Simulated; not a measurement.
# Mn2Br8, PBE: a self-consistent calculation at fixed positions

Program: an electronic-structure code (development build), plane waves with its own PAW datasets. The cell is a known structure type with other elements put in, at an estimated volume. It was generated, and needn't be a real material.

## Input

Lengths are in Å, energies in eV and positions fractional. Keys for the starting density, mixing and convergence are left out.

```yaml
crystal:
  lattice:
    - [-4.244477, 4.244477, 3.740599]
    - [4.244477, -4.244477, 3.740599]
    - [4.244477, 4.244477, -3.740599]
  atoms:
    - { symbol: Mn, position: [0.125, 0.875, 0.25] }
    - { symbol: Mn, position: [0.875, 0.125, 0.75] }
    - { symbol: Br, position: [0.356, 0.795, 0.561] }
    - { symbol: Br, position: [0.795, 0.734, 0.439] }
    - { symbol: Br, position: [0.734, 0.795, 0.939] }
    - { symbol: Br, position: [0.795, 0.356, 0.061] }
    - { symbol: Br, position: [0.644, 0.205, 0.439] }
    - { symbol: Br, position: [0.205, 0.644, 0.939] }
    - { symbol: Br, position: [0.266, 0.205, 0.061] }
    - { symbol: Br, position: [0.205, 0.266, 0.561] }
kpoints:
  mp_grid: { grid: [3, 3, 3], shift: [0.0, 0.0, 0.0] }
magnetization:
  spin_polarized: false
scf:
  occupations: { method: fermi_dirac }
  lower_state_search: "off"
hamiltonian:
  pseudopotentials: { kind: paw }
  xc: pbe
basis:
  ecutwfc: 420
```

## Result

- Free energy: -30061.4310 eV per cell, -3006.1431 eV per atom (its zero depends on the PAW datasets)
- Energy extrapolated to zero smearing: -30061.1118 eV per cell
- Valence electrons: 86
- k-points at the start of the run: 6
- Spin: not polarised

Electrons near each atom are the smooth valence density's integral over a sphere (radii in Å: Mn 1.40, Br 1.40). The spheres may overlap, only waves up to 11 Å⁻¹ are summed, and the values aren't ionic charges.

| Atom | Electrons |
|---|---|
| Mn 1 | 13.83 |
| Mn 2 | 13.83 |
| Br 3 | 5.91 |
| Br 4 | 5.91 |
| Br 5 | 5.91 |
| Br 6 | 5.91 |
| Br 7 | 5.91 |
| Br 8 | 5.91 |
| Br 9 | 5.91 |
| Br 10 | 5.91 |

Long-wave Fourier components of the smooth valence density, as its integral over the cell times exp(-iG·r), in electrons:

| h k l | d, Å | Re | Im |
|---|---|---|---|
| 0 1 0 | 5.613 | 16.8 | 0.00 |
| 0 1 -1 | 5.613 | -16.8 | 0.00 |
| 1 0 0 | 5.613 | 16.8 | 0.00 |
| 1 0 -1 | 5.613 | 16.8 | 0.00 |
| 1 -1 1 | 4.245 | -28.7 | 0.00 |
| 1 -1 -1 | 4.245 | 28.7 | 0.00 |
| 0 1 1 | 3.385 | 7.86 | 0.00 |
| 0 1 -2 | 3.385 | -7.86 | 0.00 |
| 1 0 1 | 3.385 | -7.86 | 0.00 |
| 1 0 -2 | 3.385 | -7.86 | 0.00 |
| 1 -2 0 | 3.385 | -7.86 | 0.00 |
| 1 -2 1 | 3.385 | -7.86 | 0.00 |
| 2 -1 0 | 3.385 | -7.86 | 0.00 |
| 2 -1 -1 | 3.385 | 7.86 | 0.00 |

This state isn't known to be the ground state.
